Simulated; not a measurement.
# Re3B8, r2SCAN: a self-consistent calculation at fixed positions

Program: an electronic-structure code (development build), plane waves with its own PAW datasets. The cell is a crystal's, with a point defect. It was generated, and needn't be a real material.

## Input

Lengths are in Å, energies in eV and positions fractional. Keys for the starting density, mixing and convergence are left out.

```yaml
crystal:
  lattice:
    - [4.272548, 2.475008, -0.071087]
    - [-1.464038, 2.544039, -0.031317]
    - [-0.051276, -0.122851, 7.738661]
  atoms:
    - { symbol: Re, position: [0.679025, 0.950259, 0.23307] }
    - { symbol: Re, position: [0.331171, 0.99997, 0.736967] }
    - { symbol: Re, position: [0.843501, 0.488022, 0.762055] }
    - { symbol: B, position: [0.13314, 0.551322, 0.558119] }
    - { symbol: B, position: [0.670027, 0.022251, 0.545689] }
    - { symbol: B, position: [0.362242, 0.970607, 0.04925] }
    - { symbol: B, position: [0.842414, 0.504227, 0.053854] }
    - { symbol: B, position: [0.182648, 0.479289, 0.961685] }
    - { symbol: B, position: [0.694046, 0.024036, 0.963197] }
    - { symbol: B, position: [0.328751, 0.054131, 0.462201] }
    - { symbol: B, position: [0.871908, 0.528174, 0.461214] }
kpoints:
  mp_grid: { grid: [4, 6, 3], shift: [0.0, 0.5, 0.0] }
magnetization:
  spin_polarized: false
scf:
  occupations: { method: gaussian, width: 0.2068 }
  lower_state_search: "off"
hamiltonian:
  pseudopotentials: { kind: paw }
  xc: r2scan
basis:
  ecutwfc: 500
```

## Result

- Free energy: -33892.3011 eV per cell, -3081.1183 eV per atom (its zero depends on the PAW datasets)
- Energy extrapolated to zero smearing: -33892.2716 eV per cell
- Valence electrons: 69
- k-points at the start of the run: 36
- Spin: not polarised

Electrons near each atom are the smooth valence density's integral over a sphere (radii in Å: Re 1.40, B 1.15). The spheres may overlap, only waves up to 11 Å⁻¹ are summed, and the values aren't ionic charges.

| Atom | Electrons |
|---|---|
| Re 1 | 13.96 |
| Re 2 | 14.04 |
| Re 3 | 14.09 |
| B 4 | 3.68 |
| B 5 | 3.18 |
| B 6 | 3.13 |
| B 7 | 3.43 |
| B 8 | 3.13 |
| B 9 | 3.51 |
| B 10 | 2.89 |
| B 11 | 3.32 |

Long-wave Fourier components of the smooth valence density, as its integral over the cell times exp(-iG·r), in electrons:

| h k l | d, Å | Re | Im |
|---|---|---|---|
| 0 0 1 | 7.735 | 1.39 | 13.5 |
| 1 0 0 | 4.936 | -3.44 | 10.3 |
| 1 0 -1 | 4.215 | -10.7 | -2.87 |
| 1 0 1 | 4.109 | 9.54 | 8.19 |
| 0 0 2 | 3.868 | -17.7 | -3.54 |
| 1 0 -2 | 3.087 | 3.94 | -9.02 |
| 1 0 2 | 3.004 | 2.81 | -4.55 |
| 0 1 0 | 2.935 | 7.38 | 1.86 |
| 0 1 -1 | 2.763 | -3.25 | 7.07 |
| 0 1 1 | 2.725 | 2.52 | -6.82 |
| 0 0 3 | 2.578 | -2.03 | -6.63 |
| 1 1 0 | 2.525 | -15.4 | -5.85 |
| 1 -1 0 | 2.520 | -12.7 | -4.52 |
| 2 0 0 | 2.468 | -12.9 | 6.76 |

This state isn't known to be the ground state.
